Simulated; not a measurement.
# Pd2F4, r2SCAN: a self-consistent calculation at fixed positions

Program: an electronic-structure code (development build), plane waves with its own PAW datasets. The cell is a slab in vacuum. It was generated, and needn't be a real material.

## Input

Lengths are in Å, energies in eV and positions fractional. Keys for the starting density, mixing and convergence are left out.

```yaml
crystal:
  lattice:
    - [4.792533, 0.0, 0.0]
    - [-0.021236, -3.288155, 0.0]
    - [0.0, 0.0, 20.82326865]
  atoms:
    - { symbol: Pd, position: [0.006706, 0.015821, 0.5918028] }
    - { symbol: Pd, position: [0.481937, 0.510547, 0.47729986] }
    - { symbol: F, position: [0.283244, 0.983978, 0.43451712] }
    - { symbol: F, position: [0.210485, 0.524953, 0.54937642] }
    - { symbol: F, position: [0.680815, 0.0012, 0.52083677] }
    - { symbol: F, position: [0.823483, 0.482422, 0.4081972] }
kpoints:
  mp_grid: { grid: [4, 6, 1], shift: [0.0, 0.0, 0.0] }
magnetization:
  spin_polarized: false
scf:
  occupations: { method: fermi_dirac }
  lower_state_search: "off"
hamiltonian:
  pseudopotentials: { kind: paw }
  xc: r2scan
efield:
  axis: 3
  dipole_correction: true
  amplitude: 0.243
basis:
  ecutwfc: 500
```

## Result

- Free energy: -17203.2191 eV per cell, -2867.2032 eV per atom (its zero depends on the PAW datasets)
- Energy extrapolated to zero smearing: -17203.1465 eV per cell
- Valence electrons: 64
- k-points at the start of the run: 14
- Spin: not polarised

Electrons near each atom are the smooth valence density's integral over a sphere (radii in Å: Pd 1.40, F 0.96). The spheres may overlap, only waves up to 11 Å⁻¹ are summed, and the values aren't ionic charges.

| Atom | Electrons |
|---|---|
| Pd 1 | 17.04 |
| Pd 2 | 17.12 |
| F 3 | 6.61 |
| F 4 | 6.75 |
| F 5 | 6.69 |
| F 6 | 6.53 |

Long-wave Fourier components of the smooth valence density, as the integral over the cell of the density times exp(-iG·r), in electrons:

| h k l | d, Å | Re | Im |
|---|---|---|---|
| 0 0 1 | 20.823 | -58.3 | 3.49 |
| 0 0 2 | 10.412 | 43.1 | -5.23 |
| 0 0 3 | 6.941 | -23.4 | 4.37 |
| 0 0 4 | 5.206 | 5.18 | -1.33 |
| 1 0 0 | 4.792 | 0.81 | -3.09 |
| 1 0 1 | 4.670 | 3.73 | 12.3 |
| 1 0 -1 | 4.670 | -0.07 | -6.03 |
| 1 0 2 | 4.353 | -11.5 | -18.7 |
| 1 0 -2 | 4.353 | -5.76 | 12.5 |
| 0 0 5 | 4.165 | 7.07 | -2.54 |
| 1 0 3 | 3.944 | 19.1 | 20.4 |
| 1 0 -3 | 3.944 | 14.3 | -15.2 |
| 1 0 4 | 3.526 | -23.3 | -17.0 |
| 1 0 -4 | 3.526 | -22.1 | 14.5 |

This state isn't known to be the ground state.
